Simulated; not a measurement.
# FCs, PBE: a self-consistent calculation at fixed positions

Program: an electronic-structure code (development build), plane waves with its own PAW datasets. The system is an isolated atom, molecule or cluster in a periodic box.

## Input

Lengths are in Å, energies in eV and positions fractional. Keys for the starting density, mixing and convergence are left out.

```yaml
crystal:
  lattice:
    - [9.465413, 0.0, 0.0]
    - [0.0, 7.815431, 0.0]
    - [0.0, 0.0, 9.409026]
  atoms:
    - { symbol: F, position: [0.226789, 0.911483, 0.875473] }
    - { symbol: Cs, position: [0.910556, 0.773518, 0.670207] }
kpoints:
  mp_grid: { grid: [1, 1, 1], shift: [0.0, 0.0, 0.0] }
magnetization:
  spin_polarized: false
scf:
  occupations: { method: fermi_dirac }
  lower_state_search: "off"
hamiltonian:
  pseudopotentials: { kind: paw }
  xc: pbe
basis:
  ecutwfc: 420
```

## Result

- Free energy: -6478.6391 eV per cell, -3239.3195 eV per atom (its zero depends on the PAW datasets)
- Energy extrapolated to zero smearing: -6478.6319 eV per cell
- Valence electrons: 16
- k-points at the start of the run: 1
- Spin: not polarised

Electrons near each atom are the smooth valence density's integral over a sphere (radii in Å: F 0.96, Cs 1.40). The spheres may overlap, only waves up to 11 Å⁻¹ are summed, and the values aren't ionic charges.

| Atom | Electrons |
|---|---|
| F 1 | 6.58 |
| Cs 2 | 6.65 |

Long-wave Fourier components of the smooth valence density, as its integral over the cell times exp(-iG·r), in electrons:

| h k l | d, Å | Re | Im |
|---|---|---|---|
| 1 0 0 | 9.465 | 7.33 | -3.55 |
| 0 0 1 | 9.409 | 1.80 | 11.8 |
| 0 1 0 | 7.815 | 7.33 | 10.9 |
| 1 0 1 | 6.673 | 0.02 | -1.13 |
| 1 0 -1 | 6.673 | -3.91 | -12.5 |
| 1 1 0 | 6.027 | 2.04 | 0.38 |
| 1 -1 0 | 6.027 | 1.34 | -11.4 |
| 0 1 1 | 6.012 | -4.35 | 4.72 |
| 0 1 -1 | 6.012 | 12.0 | -5.48 |
| 1 1 1 | 5.075 | 3.40 | -5.15 |
| 1 1 -1 | 5.075 | 5.23 | -7.33 |
| 1 -1 1 | 5.075 | 4.53 | -0.96 |
| 1 -1 -1 | 5.075 | -12.1 | -3.72 |
| 2 0 0 | 4.733 | -4.12 | 3.00 |

This state isn't known to be the ground state.
